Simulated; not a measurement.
# Lu2Hg2O2, r2SCAN: a self-consistent calculation at fixed positions

Program: an electronic-structure code (development build), plane waves with its own PAW datasets. The cell is a known structure type with other elements put in, at an estimated volume. It was generated, and needn't be a real material.

## Input

Lengths are in Å, energies in eV and positions fractional. Keys for the starting density, mixing and convergence are left out.

```yaml
crystal:
  lattice:
    - [3.660117, 0.0, 0.0]
    - [0.0, 3.660117, 0.0]
    - [0.0, 0.0, 8.122142]
  atoms:
    - { symbol: Lu, position: [0.75, 0.75, 0.36724] }
    - { symbol: Lu, position: [0.25, 0.25, 0.63276] }
    - { symbol: Hg, position: [0.25, 0.25, 0.1718] }
    - { symbol: Hg, position: [0.75, 0.75, 0.8282] }
    - { symbol: O, position: [0.75, 0.25, 0.5] }
    - { symbol: O, position: [0.25, 0.75, 0.5] }
kpoints:
  mp_grid: { grid: [5, 5, 3], shift: [0.0, 0.0, 0.0] }
magnetization:
  spin_polarized: false
scf:
  occupations: { method: fermi_dirac }
  lower_state_search: "off"
hamiltonian:
  pseudopotentials: { kind: paw }
  xc: r2scan
basis:
  ecutwfc: 500
```

## Result

- Free energy: -58287.6048 eV per cell, -9714.6008 eV per atom (its zero depends on the PAW datasets)
- Energy extrapolated to zero smearing: -58287.5638 eV per cell
- Valence electrons: 102
- k-points at the start of the run: 12
- Spin: not polarised

Electrons near each atom are the smooth valence density's integral over a sphere (radii in Å: Lu 1.40, Hg 1.40, O 0.95). The spheres may overlap, only waves up to 11 Å⁻¹ are summed, and the values aren't ionic charges.

| Atom | Electrons |
|---|---|
| Lu 1 | 23.30 |
| Lu 2 | 23.30 |
| Hg 3 | 18.64 |
| Hg 4 | 18.64 |
| O 5 | 5.91 |
| O 6 | 5.91 |

Long-wave Fourier components of the smooth valence density, as its integral over the cell times exp(-iG·r), in electrons:

| h k l | d, Å | Re | Im |
|---|---|---|---|
| 0 0 1 | 8.122 | -25.5 | 0.00 |
| 0 0 2 | 4.061 | -10.5 | 0.00 |
| 0 1 1 | 3.337 | 3.06 | 0.00 |
| 0 1 -1 | 3.337 | -3.06 | 0.00 |
| 1 0 1 | 3.337 | 3.06 | 0.00 |
| 1 0 -1 | 3.337 | -3.06 | 0.00 |
| 0 1 2 | 2.719 | -51.3 | 0.00 |
| 0 1 -2 | 2.719 | 51.3 | 0.00 |
| 1 0 2 | 2.719 | -51.3 | 0.00 |
| 1 0 -2 | 2.719 | 51.3 | 0.00 |
| 0 0 3 | 2.707 | -5.38 | 0.00 |
| 1 1 0 | 2.588 | -44.7 | 0.00 |
| 1 -1 0 | 2.588 | 44.7 | 0.00 |
| 1 1 1 | 2.466 | 2.83 | 0.00 |

This state isn't known to be the ground state.
